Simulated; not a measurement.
# S4Cl4Nb2, a composed functional: a self-consistent calculation at fixed positions

Program: an electronic-structure code (development build), plane waves with its own PAW datasets. The cell is strained, with displaced atoms. It was generated, and needn't be a real material.

## Input

Lengths are in Å, energies in eV and positions fractional. Keys for the starting density, mixing and convergence are left out.

```yaml
crystal:
  lattice:
    - [-0.680956, -0.009657, 6.190278]
    - [-0.416005, -5.561784, 3.094577]
    - [5.910531, 0.080826, 3.165614]
  atoms:
    - { symbol: S, position: [0.846317, 0.01521, 0.358967] }
    - { symbol: S, position: [0.125952, 0.989411, 0.691787] }
    - { symbol: Cl, position: [0.467681, 0.55382, 0.205349] }
    - { symbol: Cl, position: [0.999513, 0.560654, 0.77627] }
    - { symbol: Cl, position: [0.584984, 0.38993, 0.786024] }
    - { symbol: Cl, position: [0.99904, 0.425003, 0.266505] }
    - { symbol: Nb, position: [0.073733, 0.760138, 0.035649] }
    - { symbol: Nb, position: [0.852381, 0.263156, 0.999581] }
    - { symbol: S, position: [0.649645, 0.010212, 0.139532] }
    - { symbol: S, position: [0.355278, 0.982326, 0.865049] }
kpoints:
  mp_grid: { grid: [4, 3, 3], shift: [0.5, 0.0, 0.5] }
magnetization:
  spin_polarized: false
scf:
  occupations: { method: gaussian, width: 0.0847 }
  lower_state_search: "off"
hamiltonian:
  pseudopotentials: { kind: paw }
  xc: { exchange: { b88: 0.44, slater: 0.56 }, correlation: lyp }
basis:
  ecutwfc: 420
```

## Result

- Free energy: -16666.3531 eV per cell, -1666.6353 eV per atom (its zero depends on the PAW datasets)
- Energy extrapolated to zero smearing: -16666.3527 eV per cell
- Valence electrons: 78
- k-points at the start of the run: 18
- Spin: not polarised

Electrons near each atom are the smooth valence density's integral over a sphere (radii in Å: S 1.32, Cl 1.28, Nb 1.40). The spheres may overlap, only waves up to 11 Å⁻¹ are summed, and the values aren't ionic charges.

| Atom | Electrons |
|---|---|
| S 1 | 5.25 |
| S 2 | 5.42 |
| Cl 3 | 6.34 |
| Cl 4 | 6.22 |
| Cl 5 | 6.26 |
| Cl 6 | 6.18 |
| Nb 7 | 11.55 |
| Nb 8 | 11.70 |
| S 9 | 5.56 |
| S 10 | 5.31 |

Long-wave Fourier components of the smooth valence density, as the integral over the cell of the density times exp(-iG·r), in electrons:

| h k l | d, Å | Re | Im |
|---|---|---|---|
| 0 0 1 | 6.220 | 26.2 | -1.67 |
| 0 1 0 | 5.555 | -1.90 | -2.16 |
| 1 1 0 | 5.154 | 14.9 | 2.01 |
| 1 0 0 | 5.100 | 16.1 | 5.87 |
| 1 0 1 | 4.836 | 12.5 | 2.15 |
| 1 1 1 | 4.793 | 15.3 | 0.89 |
| 0 1 -1 | 4.200 | -2.75 | -0.73 |
| 0 1 1 | 4.088 | 0.40 | 1.26 |
| 1 1 -1 | 3.461 | 2.50 | 1.22 |
| 1 0 -1 | 3.413 | 1.28 | 2.68 |
| 1 0 2 | 3.182 | 5.92 | 2.60 |
| 1 1 2 | 3.145 | 10.8 | -1.37 |
| 1 2 0 | 3.136 | -9.87 | -1.42 |
| 0 0 2 | 3.110 | -3.50 | -0.54 |

This state isn't known to be the ground state.
